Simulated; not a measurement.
# HfSi6Fe6, PBE: a self-consistent calculation at fixed positions

Program: an electronic-structure code (development build), plane waves with its own PAW datasets. The cell is a known structure type with other elements put in, then strained and with its atoms displaced. It was generated, and needn't be a real material.

## Input

Lengths are in Å, energies in eV and positions fractional. Keys for the starting density, mixing and convergence are left out.

```yaml
crystal:
  lattice:
    - [2.707098, 4.249386, 0.106773]
    - [-2.273647, 3.999133, 0.171166]
    - [-0.103187, 0.257146, 8.253271]
  atoms:
    - { symbol: Hf, position: [0.004456, 0.990966, 0.996012] }
    - { symbol: Si, position: [0.34039, 0.325445, 0.497192] }
    - { symbol: Si, position: [0.6663, 0.654923, 0.499094] }
    - { symbol: Si, position: [0.347658, 0.320741, 0.004562] }
    - { symbol: Si, position: [0.690244, 0.666455, 0.007175] }
    - { symbol: Si, position: [0.994093, 0.993685, 0.341501] }
    - { symbol: Si, position: [0.007449, 0.00162, 0.651837] }
    - { symbol: Fe, position: [0.493501, 0.489158, 0.251805] }
    - { symbol: Fe, position: [0.499315, 0.000333, 0.247397] }
    - { symbol: Fe, position: [0.000169, 0.490786, 0.250885] }
    - { symbol: Fe, position: [0.995547, 0.497218, 0.737898] }
    - { symbol: Fe, position: [0.492797, 0.005129, 0.76749] }
    - { symbol: Fe, position: [0.51892, 0.486941, 0.749303] }
kpoints:
  mp_grid: { grid: [4, 5, 3], shift: [0.5, 0.0, 0.0] }
magnetization:
  spin_polarized: false
scf:
  occupations: { method: fermi_dirac }
  lower_state_search: "off"
hamiltonian:
  pseudopotentials: { kind: paw }
  xc: pbe
basis:
  ecutwfc: 420
```

## Result

- Free energy: -46422.8169 eV per cell, -3570.9859 eV per atom (its zero depends on the PAW datasets)
- Energy extrapolated to zero smearing: -46422.5174 eV per cell
- Valence electrons: 146
- k-points at the start of the run: 30
- Spin: not polarised

Electrons near each atom are the smooth valence density's integral over a sphere (radii in Å: Hf 1.40, Si 1.40, Fe 1.40). The spheres may overlap, only waves up to 11 Å⁻¹ are summed, and the values aren't ionic charges.

| Atom | Electrons |
|---|---|
| Hf 1 | 24.03 |
| Si 2 | 3.52 |
| Si 3 | 3.52 |
| Si 4 | 3.79 |
| Si 5 | 3.78 |
| Si 6 | 3.52 |
| Si 7 | 3.50 |
| Fe 8 | 16.32 |
| Fe 9 | 16.35 |
| Fe 10 | 16.23 |
| Fe 11 | 16.17 |
| Fe 12 | 16.25 |
| Fe 13 | 16.23 |

Long-wave Fourier components of the smooth valence density, as its integral over the cell times exp(-iG·r), in electrons:

| h k l | d, Å | Re | Im |
|---|---|---|---|
| 0 0 1 | 8.237 | 21.0 | 0.07 |
| 1 0 0 | 4.453 | -5.83 | 0.44 |
| 0 0 2 | 4.119 | -52.0 | 1.54 |
| 1 1 0 | 4.101 | -6.19 | 0.14 |
| 0 1 0 | 4.061 | -5.84 | -2.41 |
| 1 0 1 | 3.932 | 13.9 | 0.22 |
| 1 0 -1 | 3.903 | 17.4 | -1.15 |
| 1 1 1 | 3.774 | 18.7 | 1.54 |
| 0 1 1 | 3.730 | 20.8 | 1.61 |
| 1 1 -1 | 3.577 | 14.3 | 0.06 |
| 0 1 -1 | 3.562 | 20.3 | 0.62 |
| 1 0 2 | 3.037 | 37.5 | -4.06 |
| 1 0 -2 | 3.010 | 37.0 | 2.08 |
| 1 1 2 | 3.009 | 36.8 | 1.63 |

This state isn't known to be the ground state.
